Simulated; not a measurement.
# Tm2Rh2F8, a composed functional: a self-consistent calculation at fixed positions

Program: an electronic-structure code (development build), plane waves with its own PAW datasets. The cell is a known structure type with other elements put in, at an estimated volume. It was generated, and needn't be a real material.

## Input

Lengths are in Å, energies in eV and positions fractional. Keys for the starting density, mixing and convergence are left out.

```yaml
crystal:
  lattice:
    - [0.0, 5.315788, 0.0]
    - [5.315788, 0.0, 0.0]
    - [2.657894, 2.657894, -5.101259]
  atoms:
    - { symbol: Tm, position: [0.25, 0.25, 0.5] }
    - { symbol: Tm, position: [0.75, 0.75, 0.5] }
    - { symbol: Rh, position: [0.5, 0.0, 0.0] }
    - { symbol: Rh, position: [0.0, 0.5, 0.0] }
    - { symbol: F, position: [0.8038, 0.3038, 0.7438] }
    - { symbol: F, position: [0.3038, 0.4524, 0.7438] }
    - { symbol: F, position: [0.4524, 0.9524, 0.7438] }
    - { symbol: F, position: [0.9524, 0.8038, 0.7438] }
    - { symbol: F, position: [0.6962, 0.5476, 0.2562] }
    - { symbol: F, position: [0.1962, 0.6962, 0.2562] }
    - { symbol: F, position: [0.0476, 0.1962, 0.2562] }
    - { symbol: F, position: [0.5476, 0.0476, 0.2562] }
kpoints:
  mp_grid: { grid: [4, 4, 4], shift: [0.0, 0.0, 0.0] }
magnetization:
  spin_polarized: false
scf:
  occupations: { method: tetrahedron }
  lower_state_search: "off"
hamiltonian:
  pseudopotentials: { kind: paw }
  xc:
    exchange: { pbe: { weight: 1.0, kappa: 0.607, mu: 0.2672 } }
    correlation: lyp
basis:
  ecutwfc: 420
```

## Result

- Free energy: -45261.3296 eV per cell, -3771.7775 eV per atom (its zero depends on the PAW datasets)
- Valence electrons: 136
- k-points at the start of the run: 13
- Spin: not polarised

Electrons near each atom are the smooth valence density's integral over a sphere (radii in Å: Tm 1.40, Rh 1.40, F 0.96). The spheres may overlap, only waves up to 11 Å⁻¹ are summed, and the values aren't ionic charges.

| Atom | Electrons |
|---|---|
| Tm 1 | 20.96 |
| Tm 2 | 20.96 |
| Rh 3 | 17.31 |
| Rh 4 | 17.31 |
| F 5 | 6.83 |
| F 6 | 6.83 |
| F 7 | 6.83 |
| F 8 | 6.83 |
| F 9 | 6.83 |
| F 10 | 6.83 |
| F 11 | 6.83 |
| F 12 | 6.83 |

Long-wave Fourier components of the smooth valence density, as its integral over the cell times exp(-iG·r), in electrons:

| h k l | d, Å | Re | Im |
|---|---|---|---|
| 0 0 1 | 5.101 | -12.6 | 0.00 |
| 1 1 1 | 3.759 | 0.66 | 0.00 |
| 1 -1 0 | 3.759 | 0.66 | 0.00 |
| 1 1 0 | 3.026 | -53.0 | 0.00 |
| 1 1 2 | 3.026 | -53.0 | 0.00 |
| 1 -1 1 | 3.026 | -53.0 | 0.00 |
| 1 -1 -1 | 3.026 | -53.0 | 0.00 |
| 0 2 1 | 2.658 | 24.1 | 0.00 |
| 2 0 1 | 2.658 | 24.1 | 0.00 |
| 0 0 2 | 2.551 | 7.77 | 0.00 |
| 0 2 0 | 2.357 | -9.32 | 0.00 |
| 0 2 2 | 2.357 | -9.32 | 0.00 |
| 2 0 0 | 2.357 | -9.32 | 0.00 |
| 2 0 2 | 2.357 | -9.32 | 0.00 |

This state isn't known to be the ground state.
